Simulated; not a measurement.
# Cs2N2O5B, PBEsol: a self-consistent calculation at fixed positions

Program: an electronic-structure code (development build), plane waves with its own PAW datasets. The cell is a crystal's, with a point defect. It was generated, and needn't be a real material.

## Input

Lengths are in Å, energies in eV and positions fractional. Keys for the starting density, mixing and convergence are left out.

```yaml
crystal:
  lattice:
    - [5.768961, 0.088, 0.043244]
    - [0.077537, 4.931443, 0.098797]
    - [0.03688, 0.095627, 5.144559]
  atoms:
    - { symbol: Cs, position: [0.997504, 0.483264, 0.596961] }
    - { symbol: Cs, position: [0.491505, 0.005152, 0.40613] }
    - { symbol: "N", position: [0.010624, 0.01951, 3.0e-05] }
    - { symbol: "N", position: [0.51351, 0.487221, 0.977237] }
    - { symbol: O, position: [0.173331, 0.008494, 0.868702] }
    - { symbol: O, position: [0.829245, 0.994938, 0.876291] }
    - { symbol: O, position: [0.684425, 0.524908, 0.13363] }
    - { symbol: O, position: [0.313577, 0.506458, 0.105934] }
    - { symbol: B, position: [0.001449, 0.987478, 0.24591] }
    - { symbol: O, position: [0.501178, 0.486719, 0.758491] }
kpoints:
  mp_grid: { grid: [3, 4, 4], shift: [0.5, 0.0, 0.5] }
magnetization:
  spin_polarized: false
scf:
  occupations: { method: gaussian, width: 0.0188 }
  lower_state_search: "off"
hamiltonian:
  pseudopotentials: { kind: paw }
  xc: pbesol
total_charge: 1
basis:
  ecutwfc: 420
```

## Result

- Free energy: -14880.9677 eV per cell, -1488.0968 eV per atom (its zero depends on the PAW datasets)
- Energy extrapolated to zero smearing: -14880.9676 eV per cell
- Valence electrons: 60
- k-points at the start of the run: 24
- Spin: not polarised

Electrons near each atom are the smooth valence density's integral over a sphere (radii in Å: Cs 1.40, N 1.02, O 0.95, B 1.15). The spheres may overlap, only waves up to 11 Å⁻¹ are summed, and the values aren't ionic charges.

| Atom | Electrons |
|---|---|
| Cs 1 | 6.68 |
| Cs 2 | 6.67 |
| N 3 | 6.96 |
| N 4 | 6.86 |
| O 5 | 6.16 |
| O 6 | 5.92 |
| O 7 | 5.83 |
| O 8 | 5.81 |
| B 9 | 3.39 |
| O 10 | 6.24 |

Long-wave Fourier components of the smooth valence density, as its integral over the cell times exp(-iG·r), in electrons:

| h k l | d, Å | Re | Im |
|---|---|---|---|
| 1 0 0 | 5.766 | -2.31 | -0.23 |
| 0 0 1 | 5.141 | 13.9 | 4.19 |
| 0 1 0 | 4.927 | -3.20 | -0.92 |
| 1 0 1 | 3.864 | 0.70 | 3.70 |
| 1 0 -1 | 3.812 | -0.20 | -4.14 |
| 1 1 0 | 3.804 | 12.5 | -1.14 |
| 1 -1 0 | 3.691 | 14.3 | -0.46 |
| 0 1 1 | 3.627 | 0.97 | 2.29 |
| 0 1 -1 | 3.491 | -2.05 | -1.86 |
| 1 1 1 | 3.116 | 15.7 | 4.35 |
| 1 -1 -1 | 3.027 | 16.9 | -3.25 |
| 1 1 -1 | 3.003 | 16.3 | -4.02 |
| 1 -1 1 | 2.970 | 16.5 | 4.49 |
| 2 0 0 | 2.883 | 5.84 | -0.54 |

This state isn't known to be the ground state.
